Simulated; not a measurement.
# Bi4Pd4, HSE06: a self-consistent calculation at fixed positions

Program: an electronic-structure code (development build), plane waves with its own PAW datasets. The cell is strained, with displaced atoms. It was generated, and needn't be a real material.

## Input

Lengths are in Å, energies in eV and positions fractional. Keys for the starting density, mixing and convergence are left out.

```yaml
crystal:
  lattice:
    - [6.364744, 3.728201, 0.079735]
    - [-2.117786, 3.721627, 0.018853]
    - [0.040948, 0.052924, 5.753604]
  atoms:
    - { symbol: Bi, position: [0.154386, 0.481077, 0.280415] }
    - { symbol: Bi, position: [0.659136, 0.97445, 0.263782] }
    - { symbol: Bi, position: [0.342952, 0.98117, 0.778563] }
    - { symbol: Bi, position: [0.826216, 0.494989, 0.758937] }
    - { symbol: Pd, position: [0.981156, 0.056423, 0.007616] }
    - { symbol: Pd, position: [0.507508, 0.503319, 0.009461] }
    - { symbol: Pd, position: [0.985708, 0.990618, 0.49347] }
    - { symbol: Pd, position: [0.495971, 0.502599, 0.477478] }
kpoints:
  mp_grid: { grid: [2, 3, 2], shift: [0, 0, 0] }
magnetization:
  spin_polarized: false
scf:
  occupations: { method: fermi_dirac }
hamiltonian:
  pseudopotentials: { kind: paw }
  xc: hse06
basis:
  ecutwfc: 420
```

## Result

The hybrid ran on the mesh above. Its free energy and density were then corrected to a 3×4×3 mesh, by adding the change that a PBE run showed between the two meshes.

- Free energy: -77505.2907 eV per cell, -9688.1613 eV per atom (its zero depends on the PAW datasets)
- Valence electrons: 132
- k-points at the start of the run: 8
- Spin: not polarised

Electrons near each atom are the smooth valence density's integral over a sphere (radii in Å: Bi 1.40, Pd 1.40). The spheres may overlap, only waves up to 11 Å⁻¹ are summed, and the values aren't ionic charges.

| Atom | Electrons |
|---|---|
| Bi 1 | 12.82 |
| Bi 2 | 12.88 |
| Bi 3 | 12.77 |
| Bi 4 | 12.85 |
| Pd 5 | 17.40 |
| Pd 6 | 17.45 |
| Pd 7 | 17.41 |
| Pd 8 | 17.43 |

Long-wave Fourier components of the smooth valence density, as its integral over the cell times exp(-iG·r), in electrons:

| h k l | d, Å | Re | Im |
|---|---|---|---|
| 1 0 0 | 7.374 | -1.02 | 4.74 |
| 0 0 1 | 5.752 | -0.39 | -4.55 |
| 1 0 1 | 4.584 | -1.89 | 1.90 |
| 1 0 -1 | 4.489 | -1.33 | 0.75 |
| 0 1 0 | 4.282 | -1.06 | -2.28 |
| 1 1 0 | 3.723 | 32.2 | -4.86 |
| 2 0 0 | 3.687 | 36.4 | 3.98 |
| 1 -1 0 | 3.683 | 33.2 | 8.35 |
| 0 1 1 | 3.449 | 0.60 | -3.74 |
| 0 1 -1 | 3.421 | 1.61 | -6.11 |
| 1 1 1 | 3.152 | 27.3 | -8.94 |
| 2 0 1 | 3.135 | -28.9 | -2.30 |
| 1 -1 1 | 3.106 | 26.7 | -4.79 |
| 1 1 -1 | 3.100 | -25.9 | -9.01 |

This state isn't known to be the ground state.
